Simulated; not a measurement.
# YAs, HSE06: a self-consistent calculation at fixed positions

Program: an electronic-structure code (development build), plane waves with its own PAW datasets. The cell is a known structure type with other elements put in, at an estimated volume. It was generated, and needn't be a real material.

## Input

Lengths are in Å, energies in eV and positions fractional. Keys for the starting density, mixing and convergence are left out.

```yaml
crystal:
  lattice:
    - [0.0, 2.883037, 2.883037]
    - [2.883037, 0.0, 2.883037]
    - [2.883037, 2.883037, 0.0]
  atoms:
    - { symbol: "Y", position: [0.0, 0.0, 0.0] }
    - { symbol: As, position: [0.5, 0.5, 0.5] }
kpoints:
  mp_grid: { grid: [3, 3, 3], shift: [0, 0, 0] }
magnetization:
  spin_polarized: false
scf:
  occupations: { method: fermi_dirac }
hamiltonian:
  pseudopotentials: { kind: paw }
  xc: hse06
basis:
  ecutwfc: 420
```

## Result

The hybrid ran on the mesh above. Its free energy and density were then corrected to a 5×5×5 mesh, by adding the change that a PBE run showed between the two meshes.

- Free energy: -8711.8241 eV per cell, -4355.9120 eV per atom (its zero depends on the PAW datasets)
- Valence electrons: 26
- k-points at the start of the run: 4
- Spin: not polarised

Electrons near each atom are the smooth valence density's integral over a sphere (radii in Å: Y 1.40, As 1.40). The spheres may overlap, only waves up to 11 Å⁻¹ are summed, and the values aren't ionic charges.

| Atom | Electrons |
|---|---|
| Y 1 | 8.81 |
| As 2 | 14.30 |

Long-wave Fourier components of the smooth valence density, as its integral over the cell times exp(-iG·r), in electrons:

| h k l | d, Å | Re | Im |
|---|---|---|---|
| 0 0 1 | 3.329 | -5.01 | 0.00 |
| 0 1 0 | 3.329 | -5.01 | 0.00 |
| 1 0 0 | 3.329 | -5.01 | 0.00 |
| 1 1 1 | 3.329 | -5.01 | 0.00 |
| 0 1 1 | 2.883 | 14.8 | 0.00 |
| 1 0 1 | 2.883 | 14.8 | 0.00 |
| 1 1 0 | 2.883 | 14.8 | 0.00 |
| 0 1 -1 | 2.039 | 10.2 | 0.00 |
| 1 0 -1 | 2.039 | 10.2 | 0.00 |
| 1 1 2 | 2.039 | 10.2 | 0.00 |
| 1 2 1 | 2.039 | 10.2 | 0.00 |
| 1 -1 0 | 2.039 | 10.2 | 0.00 |
| 2 1 1 | 2.039 | 10.2 | 0.00 |
| 0 1 2 | 1.738 | -3.99 | 0.00 |

This state isn't known to be the ground state.
